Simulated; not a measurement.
# C4O4, a composed functional: a self-consistent calculation at fixed positions

Program: an electronic-structure code (development build), plane waves with its own PAW datasets. The cell is strained, with displaced atoms. It was generated, and needn't be a real material.

## Input

Lengths are in Å, energies in eV and positions fractional. Keys for the starting density, mixing and convergence are left out.

```yaml
crystal:
  lattice:
    - [5.56082234, 0.02975483, 0.06596182]
    - [0.02975483, 5.62586838, -0.02415295]
    - [0.06596182, -0.02415295, 5.69697898]
  atoms:
    - { symbol: C, position: [0.95911336, 0.95755422, 0.95878599] }
    - { symbol: C, position: [0.54687853, 0.03933671, 0.45652571] }
    - { symbol: C, position: [0.45762029, 0.53732045, 0.04349839] }
    - { symbol: C, position: [0.03647719, 0.45854442, 0.54227904] }
    - { symbol: O, position: [0.07136846, 0.06615449, 0.06693738] }
    - { symbol: O, position: [0.43720439, 0.93249496, 0.56805199] }
    - { symbol: O, position: [0.56692462, 0.43116987, 0.93351661] }
    - { symbol: O, position: [0.93045428, 0.57189814, 0.43453079] }
kpoints:
  mp_grid: { grid: [2, 2, 2], shift: [0, 0, 0] }
magnetization:
  spin_polarized: false
scf:
  occupations: { method: fermi_dirac, width: 0.1287 }
hamiltonian:
  pseudopotentials: { kind: paw }
  xc: { exchange: pbe, correlation: pbe, exx: { coeff: 0.231 } }
basis:
  ecutwfc: 420
```

## Result

The hybrid ran on the mesh above. Its free energy and density were then corrected to a 3×3×3 mesh, by adding the change that a PBE run showed between the two meshes.

- Free energy: -3264.9058 eV per cell, -408.1132 eV per atom (its zero depends on the PAW datasets)
- Valence electrons: 40
- k-points at the start of the run: 8
- Spin: not polarised

Electrons near each atom are the smooth valence density's integral over a sphere (radii in Å: C 1.06, O 0.95). The spheres may overlap, only waves up to 11 Å⁻¹ are summed, and the values aren't ionic charges.

| Atom | Electrons |
|---|---|
| C 1 | 5.05 |
| C 2 | 5.13 |
| C 3 | 5.27 |
| C 4 | 5.09 |
| O 5 | 6.12 |
| O 6 | 6.15 |
| O 7 | 6.20 |
| O 8 | 6.14 |

Long-wave Fourier components of the smooth valence density, as its integral over the cell times exp(-iG·r), in electrons:

| h k l | d, Å | Re | Im |
|---|---|---|---|
| 0 1 0 | 5.625 | 0.09 | 0.12 |
| 1 0 0 | 5.559 | -0.09 | 0.24 |
| 1 0 1 | 4.026 | -0.13 | -4.89 |
| 0 1 -1 | 4.020 | -0.07 | -4.74 |
| 0 1 1 | 3.985 | 0.02 | -4.80 |
| 1 1 0 | 3.976 | -0.13 | -4.31 |
| 1 -1 0 | 3.933 | 0.12 | -4.69 |
| 1 0 -1 | 3.933 | 0.01 | 3.88 |
| 1 1 1 | 3.276 | 22.4 | 0.79 |
| 1 -1 1 | 3.271 | 22.1 | -1.36 |
| 1 1 -1 | 3.244 | 22.1 | -0.84 |
| 1 -1 -1 | 3.203 | 22.0 | 0.83 |
| 0 0 2 | 2.848 | 18.1 | -0.14 |
| 0 2 0 | 2.813 | 17.7 | 0.10 |

This state isn't known to be the ground state.
